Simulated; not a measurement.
# Al2HgS4H, r2SCAN: a self-consistent calculation at fixed positions

Program: an electronic-structure code (development build), plane waves with its own PAW datasets. The cell is a crystal's, with a point defect. It was generated, and needn't be a real material.

## Input

Lengths are in Å, energies in eV and positions fractional. Keys for the starting density, mixing and convergence are left out.

```yaml
crystal:
  lattice:
    - [-0.096839, 5.320008, 0.056081]
    - [5.530345, -0.096839, 0.009438]
    - [2.70793, 2.559162, -5.146958]
  atoms:
    - { symbol: Al, position: [0.495782, 0.488414, 0.997259] }
    - { symbol: Hg, position: [0.997938, 0.001488, 0.993128] }
    - { symbol: Al, position: [0.753425, 0.254971, 0.497609] }
    - { symbol: S, position: [0.398848, 0.420056, 0.726585] }
    - { symbol: S, position: [0.581026, 0.124827, 0.279681] }
    - { symbol: S, position: [0.872725, 0.865222, 0.723415] }
    - { symbol: S, position: [0.127195, 0.597583, 0.288756] }
    - { symbol: H, position: [0.975324, 0.5287, 0.044261] }
kpoints:
  mp_grid: { grid: [4, 4, 4], shift: [0.5, 0.5, 0.5] }
magnetization:
  spin_polarized: false
scf:
  occupations: { method: fermi_dirac }
  lower_state_search: "off"
hamiltonian:
  pseudopotentials: { kind: paw }
  xc: r2scan
basis:
  ecutwfc: 500
```

## Result

- Free energy: -18551.3199 eV per cell, -2318.9150 eV per atom (its zero depends on the PAW datasets)
- Energy extrapolated to zero smearing: -18551.2659 eV per cell
- Valence electrons: 51
- k-points at the start of the run: 32
- Spin: not polarised

Electrons near each atom are the smooth valence density's integral over a sphere (radii in Å: Al 1.40, Hg 1.40, S 1.32, H 0.66). The spheres may overlap, only waves up to 11 Å⁻¹ are summed, and the values aren't ionic charges.

| Atom | Electrons |
|---|---|
| Al 1 | 2.43 |
| Hg 2 | 18.65 |
| Al 3 | 2.42 |
| S 4 | 5.49 |
| S 5 | 5.45 |
| S 6 | 5.46 |
| S 7 | 5.41 |
| H 8 | 0.55 |

Long-wave Fourier components of the smooth valence density, as the integral over the cell of the density times exp(-iG·r), in electrons:

| h k l | d, Å | Re | Im |
|---|---|---|---|
| 0 0 1 | 5.179 | 14.1 | 0.61 |
| 0 1 0 | 4.885 | 12.6 | -0.96 |
| 0 1 1 | 4.869 | 12.7 | 1.42 |
| 1 0 0 | 4.770 | 14.5 | 1.26 |
| 1 0 1 | 4.691 | 14.1 | -0.08 |
| 1 -1 0 | 3.902 | 14.2 | 0.00 |
| 1 1 1 | 3.765 | 13.9 | 1.24 |
| 1 -1 -1 | 3.135 | 14.3 | -11.8 |
| 1 -1 1 | 3.098 | 12.9 | 11.7 |
| 1 1 0 | 3.071 | 12.8 | 10.7 |
| 1 1 2 | 3.021 | 12.4 | -8.85 |
| 0 1 -1 | 2.933 | 12.5 | -0.30 |
| 1 0 -1 | 2.923 | 13.2 | -0.41 |
| 0 1 2 | 2.923 | 12.3 | 0.55 |

This state isn't known to be the ground state.
